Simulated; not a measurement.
# Rb4Re, PBE: a self-consistent calculation at fixed positions

Program: an electronic-structure code (development build), plane waves with its own PAW datasets. The cell is a known structure type with other elements put in, at an estimated volume. It was generated, and needn't be a real material.

## Input

Lengths are in Å, energies in eV and positions fractional. Keys for the starting density, mixing and convergence are left out.

```yaml
crystal:
  lattice:
    - [0.0, 0.0, 5.087698]
    - [4.080339, -4.080339, 2.543849]
    - [4.080339, 4.080339, -2.543849]
  atoms:
    - { symbol: Rb, position: [0.4, 0.8, 0.6] }
    - { symbol: Rb, position: [0.2, 0.4, 0.8] }
    - { symbol: Rb, position: [0.6, 0.2, 0.4] }
    - { symbol: Rb, position: [0.8, 0.6, 0.2] }
    - { symbol: Re, position: [0.0, 0.0, 0.0] }
kpoints:
  mp_grid: { grid: [4, 3, 3], shift: [0.5, 0.5, 0.5] }
magnetization:
  spin_polarized: false
scf:
  occupations: { method: cold, width: 0.1236 }
  lower_state_search: "off"
hamiltonian:
  pseudopotentials: { kind: paw }
  xc: pbe
basis:
  ecutwfc: 420
```

## Result

- Free energy: -23928.9392 eV per cell, -4785.7878 eV per atom (its zero depends on the PAW datasets)
- Energy extrapolated to zero smearing: -23928.9406 eV per cell
- Valence electrons: 51
- k-points at the start of the run: 18
- Spin: not polarised

Electrons near each atom are the smooth valence density's integral over a sphere (radii in Å: Rb 1.40, Re 1.40). The spheres may overlap, only waves up to 11 Å⁻¹ are summed, and the values aren't ionic charges.

| Atom | Electrons |
|---|---|
| Rb 1 | 7.52 |
| Rb 2 | 7.52 |
| Rb 3 | 7.52 |
| Rb 4 | 7.52 |
| Re 5 | 13.26 |

Long-wave Fourier components of the smooth valence density, as its integral over the cell times exp(-iG·r), in electrons:

| h k l | d, Å | Re | Im |
|---|---|---|---|
| 0 0 1 | 5.771 | 5.95 | 0.00 |
| 0 1 0 | 5.771 | 5.95 | 0.00 |
| 1 0 0 | 4.317 | 5.30 | 0.00 |
| 1 0 -1 | 4.317 | 5.30 | 0.00 |
| 1 1 0 | 4.317 | 5.30 | 0.00 |
| 1 1 -1 | 4.317 | 5.30 | 0.00 |
| 0 1 1 | 4.080 | 5.08 | 0.00 |
| 0 1 -1 | 4.080 | 5.08 | 0.00 |
| 1 0 1 | 2.966 | 24.3 | 0.00 |
| 1 0 -2 | 2.966 | 3.91 | 0.00 |
| 1 1 1 | 2.966 | 3.91 | 0.00 |
| 1 1 -2 | 2.966 | 24.3 | 0.00 |
| 1 2 0 | 2.966 | 24.3 | 0.00 |
| 1 2 -1 | 2.966 | 3.91 | 0.00 |

This state isn't known to be the ground state.
